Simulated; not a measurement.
# Ga2Co4, HSE06: a self-consistent calculation at fixed positions

Program: an electronic-structure code (development build), plane waves with its own PAW datasets. The cell is a known structure type with other elements put in, at an estimated volume. It was generated, and needn't be a real material.

## Input

Lengths are in Å, energies in eV and positions fractional. Keys for the starting density, mixing and convergence are left out.

```yaml
crystal:
  lattice:
    - [-2.851901, 2.851901, 2.426773]
    - [2.851901, -2.851901, 2.426773]
    - [2.851901, 2.851901, -2.426773]
  atoms:
    - { symbol: Ga, position: [0.25, 0.25, 0.0] }
    - { symbol: Ga, position: [0.75, 0.75, 0.0] }
    - { symbol: Co, position: [0.6677, 0.1677, 0.8354] }
    - { symbol: Co, position: [0.1677, 0.3323, 0.5] }
    - { symbol: Co, position: [0.3323, 0.8323, 0.1646] }
    - { symbol: Co, position: [0.8323, 0.6677, 0.5] }
kpoints:
  mp_grid: { grid: [3, 3, 3], shift: [0, 0, 0] }
magnetization:
  spin_polarized: false
scf:
  occupations: { method: cold, width: 0.0224 }
hamiltonian:
  pseudopotentials: { kind: paw }
  xc: hse06
basis:
  ecutwfc: 420
```

## Result

The hybrid ran on the mesh above. Its free energy and density were then corrected to a 5×5×5 mesh, by adding the change that a PBE run showed between the two meshes.

- Free energy: -28057.5224 eV per cell, -4676.2537 eV per atom (its zero depends on the PAW datasets)
- Valence electrons: 94
- k-points at the start of the run: 6
- Spin: not polarised

Electrons near each atom are the smooth valence density's integral over a sphere (radii in Å: Ga 1.40, Co 1.39). The spheres may overlap, only waves up to 11 Å⁻¹ are summed, and the values aren't ionic charges.

| Atom | Electrons |
|---|---|
| Ga 1 | 12.62 |
| Ga 2 | 12.62 |
| Co 3 | 16.63 |
| Co 4 | 16.63 |
| Co 5 | 16.63 |
| Co 6 | 16.63 |

Long-wave Fourier components of the smooth valence density, as its integral over the cell times exp(-iG·r), in electrons:

| h k l | d, Å | Re | Im |
|---|---|---|---|
| 0 0 1 | 4.033 | 6.85 | 0.00 |
| 1 -1 0 | 4.033 | 6.85 | 0.00 |
| 1 -1 1 | 2.852 | -7.50 | 0.00 |
| 1 -1 -1 | 2.852 | -7.50 | 0.00 |
| 1 1 -1 | 2.427 | 28.6 | 0.00 |
| 0 1 -2 | 2.258 | -31.6 | 0.00 |
| 1 0 1 | 2.258 | -31.6 | 0.00 |
| 0 1 1 | 2.258 | 31.6 | 0.00 |
| 1 0 -2 | 2.258 | 31.6 | 0.00 |
| 1 -2 0 | 2.258 | -31.6 | 0.00 |
| 1 -2 1 | 2.258 | 31.6 | 0.00 |
| 2 -1 0 | 2.258 | 31.6 | 0.00 |
| 2 -1 -1 | 2.258 | -31.6 | 0.00 |
| 0 2 -1 | 2.079 | -23.9 | 0.00 |

This state isn't known to be the ground state.
